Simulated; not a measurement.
# Lu3SiGa2Mn3F, r2SCAN: a self-consistent calculation at fixed positions

Program: an electronic-structure code (development build), plane waves with its own PAW datasets. The cell is a crystal's, with a point defect. It was generated, and needn't be a real material.

## Input

Lengths are in Å, energies in eV and positions fractional. Keys for the starting density, mixing and convergence are left out.

```yaml
crystal:
  lattice:
    - [3.314306, 5.89819, 0.049]
    - [-3.567352, 6.044287, 0.007984]
    - [0.025031, 0.020078, 4.310555]
  atoms:
    - { symbol: Lu, position: [0.561232, 0.447691, 0.485993] }
    - { symbol: Lu, position: [0.430465, 0.005193, 0.530806] }
    - { symbol: Lu, position: [0.992015, 0.566307, 0.494472] }
    - { symbol: Si, position: [0.9925, 0.026724, 0.534166] }
    - { symbol: Ga, position: [0.317574, 0.32392, 0.028337] }
    - { symbol: Ga, position: [0.676976, 0.646975, 0.006863] }
    - { symbol: Mn, position: [0.245902, 0.765084, 0.009998] }
    - { symbol: Mn, position: [0.742288, 0.990113, 0.992015] }
    - { symbol: Mn, position: [0.991231, 0.238796, 0.037585] }
    - { symbol: F, position: [0.20149, 0.733311, 0.408544] }
kpoints:
  mp_grid: { grid: [3, 3, 4], shift: [0.5, 0.0, 0.5] }
magnetization:
  spin_polarized: false
scf:
  occupations: { method: fermi_dirac }
  lower_state_search: "off"
hamiltonian:
  pseudopotentials: { kind: paw }
  xc: r2scan
total_charge: -1
basis:
  ecutwfc: 500
```

## Result

- Free energy: -64956.1431 eV per cell, -6495.6143 eV per atom (its zero depends on the PAW datasets)
- Energy extrapolated to zero smearing: -64955.8818 eV per cell
- Valence electrons: 158
- k-points at the start of the run: 18
- Spin: not polarised

Electrons near each atom are the smooth valence density's integral over a sphere (radii in Å: Lu 1.40, Si 1.40, Ga 1.40, Mn 1.40, F 0.96). The spheres may overlap, only waves up to 11 Å⁻¹ are summed, and the values aren't ionic charges.

| Atom | Electrons |
|---|---|
| Lu 1 | 22.96 |
| Lu 2 | 22.93 |
| Lu 3 | 22.94 |
| Si 4 | 3.58 |
| Ga 5 | 12.34 |
| Ga 6 | 12.40 |
| Mn 7 | 14.93 |
| Mn 8 | 14.34 |
| Mn 9 | 14.45 |
| F 10 | 6.92 |

Long-wave Fourier components of the smooth valence density, as its integral over the cell times exp(-iG·r), in electrons:

| h k l | d, Å | Re | Im |
|---|---|---|---|
| 0 1 0 | 6.071 | -13.6 | 6.62 |
| 1 1 0 | 5.967 | -9.22 | -2.15 |
| 1 0 0 | 5.852 | -10.5 | -5.31 |
| 0 0 1 | 4.310 | -9.36 | -6.80 |
| 0 1 -1 | 3.524 | 18.5 | -13.0 |
| 1 1 1 | 3.510 | 11.2 | -8.49 |
| 1 2 0 | 3.509 | -15.4 | 3.63 |
| 0 1 1 | 3.505 | 17.8 | 2.67 |
| 1 0 1 | 3.496 | 11.5 | 0.04 |
| 1 1 -1 | 3.478 | 10.3 | 4.71 |
| 1 0 -1 | 3.446 | 17.6 | 9.52 |
| 1 -1 0 | 3.438 | -14.4 | -9.76 |
| 2 1 0 | 3.382 | -7.12 | 1.35 |
| 0 2 0 | 3.035 | 20.2 | -4.57 |

This state isn't known to be the ground state.
